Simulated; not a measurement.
# SnB2O6, PBE: a self-consistent calculation at fixed positions

Program: an electronic-structure code (development build), plane waves with its own PAW datasets. The cell is a crystal's, with a point defect. It was generated, and needn't be a real material.

## Input

Lengths are in Å, energies in eV and positions fractional. Keys for the starting density, mixing and convergence are left out.

```yaml
crystal:
  lattice:
    - [2.425067, 4.204179, 0.01715]
    - [-2.473392, 4.23208, -0.002815]
    - [-2.436175, 1.428741, 5.049563]
  atoms:
    - { symbol: Sn, position: [0.503085, 0.989702, 0.500302] }
    - { symbol: B, position: [0.274848, 0.453763, 0.808031] }
    - { symbol: B, position: [0.731319, 0.532924, 0.195454] }
    - { symbol: O, position: [0.520076, 0.241111, 0.741889] }
    - { symbol: O, position: [0.254254, 0.777954, 0.739743] }
    - { symbol: O, position: [0.978213, 0.492433, 0.735216] }
    - { symbol: O, position: [0.473428, 0.76188, 0.263041] }
    - { symbol: O, position: [0.764438, 0.20453, 0.269214] }
    - { symbol: O, position: [0.032224, 0.4975, 0.26783] }
kpoints:
  mp_grid: { grid: [5, 5, 4], shift: [0.0, 0.0, 0.0] }
magnetization:
  spin_polarized: false
scf:
  occupations: { method: fermi_dirac }
  lower_state_search: "off"
hamiltonian:
  pseudopotentials: { kind: paw }
  xc: pbe
basis:
  ecutwfc: 420
```

## Result

- Free energy: -9737.1252 eV per cell, -1081.9028 eV per atom (its zero depends on the PAW datasets)
- Energy extrapolated to zero smearing: -9736.9782 eV per cell
- Valence electrons: 56
- k-points at the start of the run: 51
- Spin: not polarised

Electrons near each atom are the smooth valence density's integral over a sphere (radii in Å: Sn 1.40, B 1.15, O 0.95). The spheres may overlap, only waves up to 11 Å⁻¹ are summed, and the values aren't ionic charges.

| Atom | Electrons |
|---|---|
| Sn 1 | 12.18 |
| B 2 | 5.25 |
| B 3 | 4.88 |
| O 4 | 5.76 |
| O 5 | 5.71 |
| O 6 | 5.70 |
| O 7 | 5.72 |
| O 8 | 5.72 |
| O 9 | 5.67 |

Long-wave Fourier components of the smooth valence density, as its integral over the cell times exp(-iG·r), in electrons:

| h k l | d, Å | Re | Im |
|---|---|---|---|
| 0 0 1 | 5.057 | -12.3 | 0.05 |
| 0 1 1 | 4.093 | -8.77 | -1.15 |
| 1 0 0 | 4.070 | -9.82 | -0.37 |
| 1 1 0 | 4.060 | -9.15 | -0.46 |
| 0 1 0 | 3.721 | -0.60 | 0.28 |
| 1 1 1 | 3.692 | 0.34 | 0.35 |
| 1 0 -1 | 3.671 | -0.77 | 0.22 |
| 1 0 1 | 2.832 | 15.1 | -0.87 |
| 0 1 2 | 2.824 | 15.9 | 0.67 |
| 1 1 -1 | 2.815 | 14.8 | 0.59 |
| 0 0 2 | 2.529 | -17.5 | 0.84 |
| 0 1 -1 | 2.477 | -7.31 | 0.10 |
| 1 1 2 | 2.467 | -7.69 | 0.01 |
| 1 0 -2 | 2.452 | -6.55 | 0.60 |

This state isn't known to be the ground state.
